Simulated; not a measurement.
# Na2Sc2Se4Au2Y2O4, PBE: a self-consistent calculation at fixed positions

Program: an electronic-structure code (development build), plane waves with its own PAW datasets. The cell is a stack of two films. It was generated, and needn't be a real material.

## Input

Lengths are in Å, energies in eV and positions fractional. Keys for the starting density, mixing and convergence are left out.

```yaml
crystal:
  lattice:
    - [3.668637, 0.05433, 0.017787]
    - [1.881368, 3.25998, -0.014833]
    - [0.126534, -0.194899, 26.92556]
  atoms:
    - { symbol: Na, position: [0.090099, 0.684632, 0.17156] }
    - { symbol: Na, position: [0.738837, 0.365608, 0.453952] }
    - { symbol: Sc, position: [0.70787, 0.384946, 0.040051] }
    - { symbol: Sc, position: [0.41648, 0.021089, 0.313679] }
    - { symbol: Se, position: [0.341872, 0.040638, 0.099621] }
    - { symbol: Se, position: [0.074282, 0.746366, 0.37676] }
    - { symbol: Se, position: [0.673179, 0.388638, 0.257303] }
    - { symbol: Se, position: [0.313254, 0.067643, 0.536086] }
    - { symbol: Au, position: [0.008057, 0.899916, 0.953444] }
    - { symbol: Au, position: [0.319592, 0.226738, 0.756257] }
    - { symbol: "Y", position: [0.689864, 0.542875, 0.850612] }
    - { symbol: "Y", position: [0.694781, 0.578732, 0.645775] }
    - { symbol: O, position: [0.916975, 0.002522, 0.88479] }
    - { symbol: O, position: [0.28576, 0.321024, 0.686594] }
    - { symbol: O, position: [0.990491, 0.890843, 0.607863] }
    - { symbol: O, position: [0.324693, 0.255949, 0.828837] }
kpoints:
  mp_grid: { grid: [6, 6, 1], shift: [0.5, 0.5, 0.0] }
magnetization:
  spin_polarized: false
scf:
  occupations: { method: fermi_dirac }
  lower_state_search: "off"
hamiltonian:
  pseudopotentials: { kind: paw }
  xc: pbe
basis:
  ecutwfc: 420
```

## Result

- Free energy: -65400.4644 eV per cell, -4087.5290 eV per atom (its zero depends on the PAW datasets)
- Energy extrapolated to zero smearing: -65400.3923 eV per cell
- Valence electrons: 188
- k-points at the start of the run: 18
- Spin: not polarised

Electrons near each atom are the smooth valence density's integral over a sphere (radii in Å: Na 1.40, Sc 1.40, Se 1.40, Au 1.40, Y 1.40, O 0.95). The spheres may overlap, only waves up to 11 Å⁻¹ are summed, and the values aren't ionic charges.

| Atom | Electrons |
|---|---|
| Na 1 | 8.28 |
| Na 2 | 8.27 |
| Sc 3 | 9.43 |
| Sc 4 | 9.64 |
| Se 5 | 15.21 |
| Se 6 | 15.13 |
| Se 7 | 15.21 |
| Se 8 | 14.63 |
| Au 9 | 18.00 |
| Au 10 | 18.18 |
| Y 11 | 9.29 |
| Y 12 | 8.88 |
| O 13 | 5.83 |
| O 14 | 5.75 |
| O 15 | 5.57 |
| O 16 | 5.83 |

Long-wave Fourier components of the smooth valence density, as its integral over the cell times exp(-iG·r), in electrons:

| h k l | d, Å | Re | Im |
|---|---|---|---|
| 0 0 1 | 26.922 | 6.21 | 4.23 |
| 0 0 2 | 13.461 | -6.10 | 7.72 |
| 0 0 3 | 8.974 | 6.93 | 0.42 |
| 0 0 4 | 6.731 | -3.01 | -13.0 |
| 0 0 5 | 5.385 | -9.30 | 6.62 |
| 0 0 6 | 4.487 | -11.2 | 4.25 |
| 0 0 7 | 3.846 | -6.90 | 19.5 |
| 0 0 8 | 3.365 | 12.0 | -0.31 |
| 0 1 0 | 3.232 | 14.3 | -14.3 |
| 1 1 0 | 3.231 | 2.77 | -3.25 |
| 0 1 -1 | 3.214 | -9.01 | -2.19 |
| 1 1 1 | 3.208 | 7.33 | -15.6 |
| 1 1 -1 | 3.207 | 13.6 | 24.8 |
| 0 1 1 | 3.203 | 21.2 | 4.43 |

This state isn't known to be the ground state.
